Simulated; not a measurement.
# Ag2Ge2Ca, r2SCAN0: a self-consistent calculation at fixed positions

Program: an electronic-structure code (development build), plane waves with its own PAW datasets. The cell is strained, with displaced atoms. It was generated, and needn't be a real material.

## Input

Lengths are in Å, energies in eV and positions fractional. Keys for the starting density, mixing and convergence are left out.

```yaml
crystal:
  lattice:
    - [-0.019732, 4.482859, -0.001431]
    - [4.332631, -0.019732, 0.042181]
    - [2.103212, 2.233369, -5.448314]
  atoms:
    - { symbol: Ag, position: [0.738837, 0.260726, 0.490364] }
    - { symbol: Ag, position: [0.254394, 0.74245, 0.500509] }
    - { symbol: Ge, position: [0.413912, 0.378936, 0.213996] }
    - { symbol: Ge, position: [0.622506, 0.626107, 0.770239] }
    - { symbol: Ca, position: [0.009962, 0.987046, 0.999245] }
kpoints:
  mp_grid: { grid: [3, 3, 2], shift: [0, 0, 0] }
magnetization:
  spin_polarized: false
scf:
  occupations: { method: fermi_dirac, width: 0.0228 }
hamiltonian:
  pseudopotentials: { kind: paw }
  xc: r2scan0
basis:
  ecutwfc: 500
```

## Result

The hybrid ran on the mesh above. Its free energy and density were then corrected to a 4×5×4 mesh, by adding the change that an r2SCAN run showed between the two meshes.

- Free energy: -25633.4645 eV per cell, -5126.6929 eV per atom (its zero depends on the PAW datasets)
- Valence electrons: 76
- k-points at the start of the run: 10
- Spin: not polarised

Electrons near each atom are the smooth valence density's integral over a sphere (radii in Å: Ag 1.40, Ge 1.40, Ca 1.40). The spheres may overlap, only waves up to 11 Å⁻¹ are summed, and the values aren't ionic charges.

| Atom | Electrons |
|---|---|
| Ag 1 | 18.17 |
| Ag 2 | 18.15 |
| Ge 3 | 13.01 |
| Ge 4 | 13.01 |
| Ca 5 | 8.29 |

Long-wave Fourier components of the smooth valence density, as its integral over the cell times exp(-iG·r), in electrons:

| h k l | d, Å | Re | Im |
|---|---|---|---|
| 0 0 1 | 5.468 | -21.0 | -0.70 |
| 1 0 1 | 4.149 | -7.33 | 0.81 |
| 1 0 0 | 4.147 | -12.4 | 1.58 |
| 0 1 0 | 4.054 | -10.9 | 0.84 |
| 0 1 1 | 4.001 | -10.7 | -0.01 |
| 1 -1 0 | 3.129 | -0.74 | -3.58 |
| 1 1 1 | 3.101 | -0.62 | -2.49 |
| 1 0 2 | 2.829 | 12.5 | -0.65 |
| 1 0 -1 | 2.828 | 14.1 | -1.75 |
| 0 1 -1 | 2.816 | 17.9 | -0.37 |
| 0 1 2 | 2.763 | 13.1 | 1.12 |
| 0 0 2 | 2.734 | 11.5 | -0.30 |
| 1 -1 1 | 2.733 | 29.3 | 0.64 |
| 1 1 0 | 2.713 | 30.9 | 0.04 |

This state isn't known to be the ground state.
